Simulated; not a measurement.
# Br4V2, PBE: a self-consistent calculation at fixed positions

Program: an electronic-structure code (development build), plane waves with its own PAW datasets. The cell is a known structure type with other elements put in, then strained and with its atoms displaced. It was generated, and needn't be a real material.

## Input

Lengths are in Å, energies in eV and positions fractional. Keys for the starting density, mixing and convergence are left out.

```yaml
crystal:
  lattice:
    - [0.030899, -0.077423, 5.651004]
    - [5.583696, -0.019288, 0.030848]
    - [2.758286, 5.11835, -2.882665]
  atoms:
    - { symbol: Br, position: [0.093303, 0.089471, 0.201892] }
    - { symbol: Br, position: [0.859374, 0.881931, 0.769968] }
    - { symbol: Br, position: [0.363061, 0.361685, 0.775348] }
    - { symbol: Br, position: [0.61767, 0.622425, 0.270436] }
    - { symbol: V, position: [0.265412, 0.970606, 0.024798] }
    - { symbol: V, position: [0.742234, 0.984226, 0.005022] }
kpoints:
  mp_grid: { grid: [4, 4, 4], shift: [0.5, 0.0, 0.5] }
magnetization:
  spin_polarized: false
scf:
  occupations: { method: fermi_dirac }
  lower_state_search: "off"
hamiltonian:
  pseudopotentials: { kind: paw }
  xc: pbe
basis:
  ecutwfc: 420
```

## Result

- Free energy: -16958.0100 eV per cell, -2826.3350 eV per atom (its zero depends on the PAW datasets)
- Energy extrapolated to zero smearing: -16957.9234 eV per cell
- Valence electrons: 54
- k-points at the start of the run: 32
- Spin: not polarised

Electrons near each atom are the smooth valence density's integral over a sphere (radii in Å: Br 1.40, V 1.40). The spheres may overlap, only waves up to 11 Å⁻¹ are summed, and the values aren't ionic charges.

| Atom | Electrons |
|---|---|
| Br 1 | 6.71 |
| Br 2 | 6.36 |
| Br 3 | 6.22 |
| Br 4 | 6.32 |
| V 5 | 13.05 |
| V 6 | 13.03 |

Long-wave Fourier components of the smooth valence density, as the integral over the cell of the density times exp(-iG·r), in electrons:

| h k l | d, Å | Re | Im |
|---|---|---|---|
| 0 0 1 | 5.088 | 24.0 | -1.84 |
| 1 0 -1 | 4.998 | 0.70 | -1.01 |
| 0 1 0 | 4.909 | 22.4 | 3.41 |
| 1 0 0 | 4.881 | -1.23 | 0.69 |
| 0 1 1 | 4.881 | 24.5 | -0.38 |
| 1 1 0 | 3.993 | 0.47 | 0.27 |
| 1 -1 -1 | 3.950 | 1.34 | -0.03 |
| 1 1 -1 | 3.179 | 12.9 | 2.63 |
| 1 -1 -2 | 3.142 | -11.0 | -1.11 |
| 1 1 1 | 3.104 | -12.8 | -1.62 |
| 1 -1 0 | 3.098 | 10.1 | 0.72 |
| 1 0 -2 | 2.944 | 2.14 | 1.46 |
| 0 1 -1 | 2.908 | 16.1 | 3.11 |
| 0 1 2 | 2.890 | 14.9 | -3.05 |

This state isn't known to be the ground state.
